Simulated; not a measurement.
# SbCl5Rb2, r2SCAN with spin-orbit coupling: a self-consistent calculation at fixed positions

Program: an electronic-structure code (development build), plane waves with its own PAW datasets. The cell is a crystal's, with a point defect. It was generated, and needn't be a real material.

## Input

Lengths are in Å, energies in eV and positions fractional. Keys for the starting density, mixing and convergence are left out.

```yaml
crystal:
  lattice:
    - [-0.098306, 5.010998, 5.164024]
    - [5.105826, -0.037736, 5.103454]
    - [5.058638, 4.90324, 0.009453]
  atoms:
    - { symbol: Sb, position: [0.019456, 0.012423, 0.002361] }
    - { symbol: Cl, position: [0.748485, 0.274724, 0.248668] }
    - { symbol: Cl, position: [0.240312, 0.751839, 0.275751] }
    - { symbol: Cl, position: [0.784749, 0.246332, 0.752061] }
    - { symbol: Cl, position: [0.239352, 0.188747, 0.754766] }
    - { symbol: Cl, position: [0.78072, 0.73541, 0.231191] }
    - { symbol: Rb, position: [0.293508, 0.236651, 0.190926] }
    - { symbol: Rb, position: [0.762938, 0.780998, 0.711653] }
kpoints:
  mp_grid: { grid: [3, 3, 3], shift: [0.5, 0.5, 0.0] }
magnetization:
  noncollinear: true
  spin_orbit: true
scf:
  occupations: { method: fermi_dirac }
hamiltonian:
  pseudopotentials: { kind: paw_fr }
  xc: r2scan
total_charge: 1
basis:
  ecutwfc: 500
```

## Result

- Free energy: -18466.0310 eV per cell, -2308.2539 eV per atom (its zero depends on the PAW datasets)
- Energy extrapolated to zero smearing: -18465.9806 eV per cell
- Valence electrons: 67
- k-points at the start of the run: 14
- Spin: spinor wavefunctions, with every site's spin moment under 0.01 μB

Electrons near each atom are the smooth valence density's integral over a sphere (radii in Å: Sb 1.40, Cl 1.28, Rb 1.40). The spheres may overlap, only waves up to 11 Å⁻¹ are summed, and the values aren't ionic charges.

| Atom | Electrons |
|---|---|
| Sb 1 | 13.23 |
| Cl 2 | 6.13 |
| Cl 3 | 6.18 |
| Cl 4 | 6.22 |
| Cl 5 | 6.43 |
| Cl 6 | 6.13 |
| Rb 7 | 7.42 |
| Rb 8 | 7.43 |

Long-wave Fourier components of the smooth valence density, as its integral over the cell times exp(-iG·r), in electrons:

| h k l | d, Å | Re | Im |
|---|---|---|---|
| 1 0 0 | 5.966 | 14.2 | 4.71 |
| 0 1 0 | 5.872 | 15.3 | -6.40 |
| 1 1 1 | 5.814 | 12.6 | -8.06 |
| 0 0 1 | 5.797 | 13.3 | -5.92 |
| 0 1 1 | 5.130 | 15.7 | -1.31 |
| 1 1 0 | 5.128 | 4.88 | -2.78 |
| 1 0 1 | 4.974 | 4.29 | -1.55 |
| 1 0 -1 | 3.644 | 14.6 | -4.75 |
| 1 -1 0 | 3.623 | 15.2 | -4.20 |
| 1 2 1 | 3.609 | 16.5 | -6.43 |
| 2 1 1 | 3.595 | 7.37 | -4.09 |
| 0 1 -1 | 3.546 | 6.61 | -7.28 |
| 1 1 2 | 3.521 | 14.3 | 6.18 |
| 1 -1 -1 | 3.122 | 14.1 | -5.35 |

A later search on this cell and these settings reached a lower state, so the state above isn't the ground state.
